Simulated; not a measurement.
# F6NaBiCs2, PBE: a self-consistent calculation at fixed positions

Program: an electronic-structure code (development build), plane waves with its own PAW datasets. The cell matches entry 1525828 of the Crystallography Open Database, at 1.017 times its volume per atom.

## Input

Lengths are in Å, energies in eV and positions fractional. Keys for the starting density, mixing and convergence are left out.

```yaml
crystal:
  lattice:
    - [0.0, 4.621161, 4.621161]
    - [4.621161, 0.0, 4.621161]
    - [4.621161, 4.621161, 0.0]
  atoms:
    - { symbol: F, position: [0.76, 0.24, 0.24] }
    - { symbol: F, position: [0.24, 0.76, 0.24] }
    - { symbol: F, position: [0.24, 0.76, 0.76] }
    - { symbol: F, position: [0.76, 0.24, 0.76] }
    - { symbol: F, position: [0.24, 0.24, 0.76] }
    - { symbol: F, position: [0.76, 0.76, 0.24] }
    - { symbol: Na, position: [0.5, 0.5, 0.5] }
    - { symbol: Bi, position: [0.0, 0.0, 0.0] }
    - { symbol: Cs, position: [0.25, 0.25, 0.25] }
    - { symbol: Cs, position: [0.75, 0.75, 0.75] }
kpoints:
  mp_grid: { grid: [4, 4, 4], shift: [0.0, 0.0, 0.0] }
magnetization:
  spin_polarized: false
scf:
  occupations: { method: fermi_dirac }
  lower_state_search: "off"
hamiltonian:
  pseudopotentials: { kind: paw }
  xc: pbe
basis:
  ecutwfc: 420
```

## Result

- Free energy: -30084.4649 eV per cell, -3008.4465 eV per atom (its zero depends on the PAW datasets)
- Energy extrapolated to zero smearing: -30084.4649 eV per cell
- Valence electrons: 84
- k-points at the start of the run: 8
- Spin: not polarised

Electrons near each atom are the smooth valence density's integral over a sphere (radii in Å: F 0.96, Na 1.40, Bi 1.40, Cs 1.40). The spheres may overlap, only waves up to 11 Å⁻¹ are summed, and the values aren't ionic charges.

| Atom | Electrons |
|---|---|
| F 1 | 6.70 |
| F 2 | 6.70 |
| F 3 | 6.70 |
| F 4 | 6.70 |
| F 5 | 6.70 |
| F 6 | 6.70 |
| Na 7 | 8.27 |
| Bi 8 | 12.75 |
| Cs 9 | 6.69 |
| Cs 10 | 6.69 |

Long-wave Fourier components of the smooth valence density, as its integral over the cell times exp(-iG·r), in electrons:

| h k l | d, Å | Re | Im |
|---|---|---|---|
| 0 0 1 | 5.336 | 6.21 | 0.00 |
| 0 1 0 | 5.336 | 6.21 | 0.00 |
| 1 0 0 | 5.336 | 6.21 | 0.00 |
| 1 1 1 | 5.336 | 6.21 | 0.00 |
| 0 1 1 | 4.621 | 20.6 | 0.00 |
| 1 0 1 | 4.621 | 20.6 | 0.00 |
| 1 1 0 | 4.621 | 20.6 | 0.00 |
| 0 1 -1 | 3.268 | 11.0 | 0.00 |
| 1 0 -1 | 3.268 | 11.0 | 0.00 |
| 1 1 2 | 3.268 | 11.0 | 0.00 |
| 1 2 1 | 3.268 | 11.0 | 0.00 |
| 1 -1 0 | 3.268 | 11.0 | 0.00 |
| 2 1 1 | 3.268 | 11.0 | 0.00 |
| 0 1 2 | 2.787 | 0.16 | 0.00 |

This state isn't known to be the ground state.
